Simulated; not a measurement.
# Tl2Ga2Se4, PBE: a self-consistent calculation at fixed positions

Program: an electronic-structure code (development build), plane waves with its own PAW datasets. The cell is strained, with displaced atoms. It was generated, and needn't be a real material.

## Input

Lengths are in Å, energies in eV and positions fractional. Keys for the starting density, mixing and convergence are left out.

```yaml
crystal:
  lattice:
    - [0.052766, -0.007354, 6.658457]
    - [3.876191, -4.124156, 3.366952]
    - [3.727293, 4.028023, -3.300734]
  atoms:
    - { symbol: Tl, position: [0.252669, 0.988922, 0.995031] }
    - { symbol: Tl, position: [0.765263, 0.982902, 0.006401] }
    - { symbol: Ga, position: [0.764377, 0.4951, 0.509377] }
    - { symbol: Ga, position: [0.245652, 0.495753, 0.499109] }
    - { symbol: Se, position: [0.670895, 0.493915, 0.816723] }
    - { symbol: Se, position: [0.181623, 0.162656, 0.494586] }
    - { symbol: Se, position: [0.332306, 0.497977, 0.17352] }
    - { symbol: Se, position: [0.853777, 0.798657, 0.500692] }
kpoints:
  mp_grid: { grid: [4, 3, 4], shift: [0.0, 0.5, 0.0] }
magnetization:
  spin_polarized: false
scf:
  occupations: { method: fermi_dirac }
  lower_state_search: "off"
hamiltonian:
  pseudopotentials: { kind: paw }
  xc: pbe
basis:
  ecutwfc: 420
```

## Result

- Free energy: -52334.7863 eV per cell, -6541.8483 eV per atom (its zero depends on the PAW datasets)
- Energy extrapolated to zero smearing: -52334.7850 eV per cell
- Valence electrons: 116
- k-points at the start of the run: 26
- Spin: not polarised

Electrons near each atom are the smooth valence density's integral over a sphere (radii in Å: Tl 1.40, Ga 1.40, Se 1.40). The spheres may overlap, only waves up to 11 Å⁻¹ are summed, and the values aren't ionic charges.

| Atom | Electrons |
|---|---|
| Tl 1 | 11.15 |
| Tl 2 | 11.15 |
| Ga 3 | 12.12 |
| Ga 4 | 12.19 |
| Se 5 | 15.05 |
| Se 6 | 15.04 |
| Se 7 | 15.00 |
| Se 8 | 15.11 |

Long-wave Fourier components of the smooth valence density, as its integral over the cell times exp(-iG·r), in electrons:

| h k l | d, Å | Re | Im |
|---|---|---|---|
| 0 1 0 | 5.625 | -18.5 | 1.88 |
| 0 0 1 | 5.490 | -17.7 | 0.46 |
| 1 1 -1 | 5.159 | 0.70 | 0.19 |
| 1 0 0 | 5.149 | 2.82 | -1.56 |
| 1 1 0 | 5.050 | -2.78 | 0.07 |
| 1 0 -1 | 4.968 | 1.74 | 1.09 |
| 0 1 -1 | 4.072 | 16.9 | 1.77 |
| 0 1 1 | 3.800 | 16.1 | -0.55 |
| 2 1 -1 | 3.329 | 12.2 | -2.84 |
| 1 2 -1 | 3.197 | 33.8 | 2.65 |
| 1 -1 0 | 3.172 | 32.2 | -5.62 |
| 1 0 1 | 3.143 | -34.9 | 0.71 |
| 1 1 -2 | 3.127 | -36.1 | 1.28 |
| 1 2 0 | 3.102 | -32.0 | -3.31 |

This state isn't known to be the ground state.
